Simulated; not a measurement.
# Fe2Cr4W8, PBE: a self-consistent calculation at fixed positions

Program: an electronic-structure code (development build), plane waves with its own PAW datasets. The cell is a known structure type with other elements put in, at an estimated volume. It was generated, and needn't be a real material.

## Input

Lengths are in Å, energies in eV and positions fractional. Keys for the starting density, mixing and convergence are left out.

```yaml
crystal:
  lattice:
    - [0.0, 4.757936, 4.757936]
    - [4.757936, 0.0, 4.757936]
    - [4.757936, 4.757936, 0.0]
  atoms:
    - { symbol: Fe, position: [0.125, 0.125, 0.125] }
    - { symbol: Fe, position: [0.875, 0.875, 0.875] }
    - { symbol: Cr, position: [0.5, 0.5, 0.5] }
    - { symbol: Cr, position: [0.0, 0.5, 0.5] }
    - { symbol: Cr, position: [0.5, 0.5, 0.0] }
    - { symbol: Cr, position: [0.5, 0.0, 0.5] }
    - { symbol: W, position: [0.26265, 0.26265, 0.26265] }
    - { symbol: W, position: [0.28795, 0.73735, 0.73735] }
    - { symbol: W, position: [0.26265, 0.26265, 0.71205] }
    - { symbol: W, position: [0.73735, 0.28795, 0.73735] }
    - { symbol: W, position: [0.71205, 0.26265, 0.26265] }
    - { symbol: W, position: [0.73735, 0.73735, 0.73735] }
    - { symbol: W, position: [0.26265, 0.71205, 0.26265] }
    - { symbol: W, position: [0.73735, 0.73735, 0.28795] }
kpoints:
  mp_grid: { grid: [4, 4, 4], shift: [0.0, 0.0, 0.0] }
magnetization:
  spin_polarized: false
scf:
  occupations: { method: fermi_dirac }
  lower_state_search: "off"
hamiltonian:
  pseudopotentials: { kind: paw }
  xc: pbe
basis:
  ecutwfc: 420
```

## Result

- Free energy: -105524.4039 eV per cell, -7537.4574 eV per atom (its zero depends on the PAW datasets)
- Energy extrapolated to zero smearing: -105524.1205 eV per cell
- Valence electrons: 200
- k-points at the start of the run: 8
- Spin: not polarised

Electrons near each atom are the smooth valence density's integral over a sphere (radii in Å: Fe 1.40, Cr 1.40, W 1.40). The spheres may overlap, only waves up to 11 Å⁻¹ are summed, and the values aren't ionic charges.

| Atom | Electrons |
|---|---|
| Fe 1 | 16.66 |
| Fe 2 | 16.66 |
| Cr 3 | 15.36 |
| Cr 4 | 15.36 |
| Cr 5 | 15.36 |
| Cr 6 | 15.36 |
| W 7 | 12.93 |
| W 8 | 12.93 |
| W 9 | 12.93 |
| W 10 | 12.93 |
| W 11 | 12.93 |
| W 12 | 12.93 |
| W 13 | 12.93 |
| W 14 | 12.93 |

Long-wave Fourier components of the smooth valence density, as its integral over the cell times exp(-iG·r), in electrons:

| h k l | d, Å | Re | Im |
|---|---|---|---|
| 0 0 1 | 5.494 | -15.1 | 0.00 |
| 0 1 0 | 5.494 | -15.1 | 0.00 |
| 1 0 0 | 5.494 | -15.1 | 0.00 |
| 1 1 1 | 5.494 | 15.1 | 0.00 |
| 0 1 -1 | 3.364 | 26.2 | 0.00 |
| 1 0 -1 | 3.364 | 26.2 | 0.00 |
| 1 1 2 | 3.364 | -26.2 | 0.00 |
| 1 2 1 | 3.364 | -26.2 | 0.00 |
| 1 -1 0 | 3.364 | 26.2 | 0.00 |
| 2 1 1 | 3.364 | -26.2 | 0.00 |
| 0 1 2 | 2.869 | -32.0 | 0.00 |
| 0 2 1 | 2.869 | -32.0 | 0.00 |
| 1 0 2 | 2.869 | -32.0 | 0.00 |
| 1 1 -1 | 2.869 | 32.0 | 0.00 |

This state isn't known to be the ground state.
